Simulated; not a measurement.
# Al2B2O6, a composed functional: a self-consistent calculation at fixed positions

Program: an electronic-structure code (development build), plane waves with its own PAW datasets. The cell matches entry 9011184 of the Crystallography Open Database, at 1.049 times its volume per atom.

## Input

Lengths are in Å, energies in eV and positions fractional. Keys for the starting density, mixing and convergence are left out.

```yaml
crystal:
  lattice:
    - [4.535993, 0.0, 0.0]
    - [-2.267996, 3.928291, 0.0]
    - [-2.267996, 1.30943, 4.655769]
  atoms:
    - { symbol: Al, position: [0.0, 0.0, 0.0] }
    - { symbol: Al, position: [0.5, 0.5, 0.5] }
    - { symbol: B, position: [0.25, 0.75, 0.75] }
    - { symbol: B, position: [0.75, 0.25, 0.25] }
    - { symbol: O, position: [0.94098, 0.75, 0.75] }
    - { symbol: O, position: [0.25, 0.44098, 0.75] }
    - { symbol: O, position: [0.55902, 0.05902, 0.75] }
    - { symbol: O, position: [0.05902, 0.25, 0.25] }
    - { symbol: O, position: [0.75, 0.55902, 0.25] }
    - { symbol: O, position: [0.44098, 0.94098, 0.25] }
kpoints:
  mp_grid: { grid: [5, 5, 4], shift: [0.0, 0.0, 0.5] }
magnetization:
  spin_polarized: false
scf:
  occupations: { method: gaussian, width: 0.1309 }
  lower_state_search: "off"
hamiltonian:
  pseudopotentials: { kind: paw }
  xc: { exchange: r2scan, correlation: pbesol }
basis:
  ecutwfc: 500
```

## Result

- Free energy: -4833.3616 eV per cell, -483.3362 eV per atom (its zero depends on the PAW datasets)
- Energy extrapolated to zero smearing: -4833.3616 eV per cell
- Valence electrons: 48
- k-points at the start of the run: 30
- Spin: not polarised

Electrons near each atom are the smooth valence density's integral over a sphere (radii in Å: Al 1.40, B 1.15, O 0.95). The spheres may overlap, only waves up to 11 Å⁻¹ are summed, and the values aren't ionic charges.

| Atom | Electrons |
|---|---|
| Al 1 | 3.21 |
| Al 2 | 3.21 |
| B 3 | 4.99 |
| B 4 | 4.99 |
| O 5 | 6.00 |
| O 6 | 6.00 |
| O 7 | 6.00 |
| O 8 | 6.00 |
| O 9 | 6.00 |
| O 10 | 6.00 |

Long-wave Fourier components of the smooth valence density, as its integral over the cell times exp(-iG·r), in electrons:

| h k l | d, Å | Re | Im |
|---|---|---|---|
| 0 1 1 | 3.424 | -4.09 | 0.00 |
| 1 0 -1 | 3.424 | -4.09 | 0.00 |
| 1 -1 0 | 3.424 | -4.09 | 0.00 |
| 0 1 -1 | 2.610 | 4.32 | 0.00 |
| 1 0 1 | 2.610 | 4.32 | 0.00 |
| 1 -1 -2 | 2.610 | 4.32 | 0.00 |
| 0 0 2 | 2.328 | -23.8 | 0.00 |
| 1 1 0 | 2.268 | -9.37 | 0.00 |
| 1 -2 -1 | 2.268 | -9.37 | 0.00 |
| 2 -1 -1 | 2.268 | -9.37 | 0.00 |
| 1 -2 0 | 2.039 | -16.2 | 0.00 |
| 1 1 -1 | 2.039 | 16.2 | 0.00 |
| 1 1 1 | 2.039 | -16.2 | 0.00 |
| 1 -2 -2 | 2.039 | 16.2 | 0.00 |

This state isn't known to be the ground state.
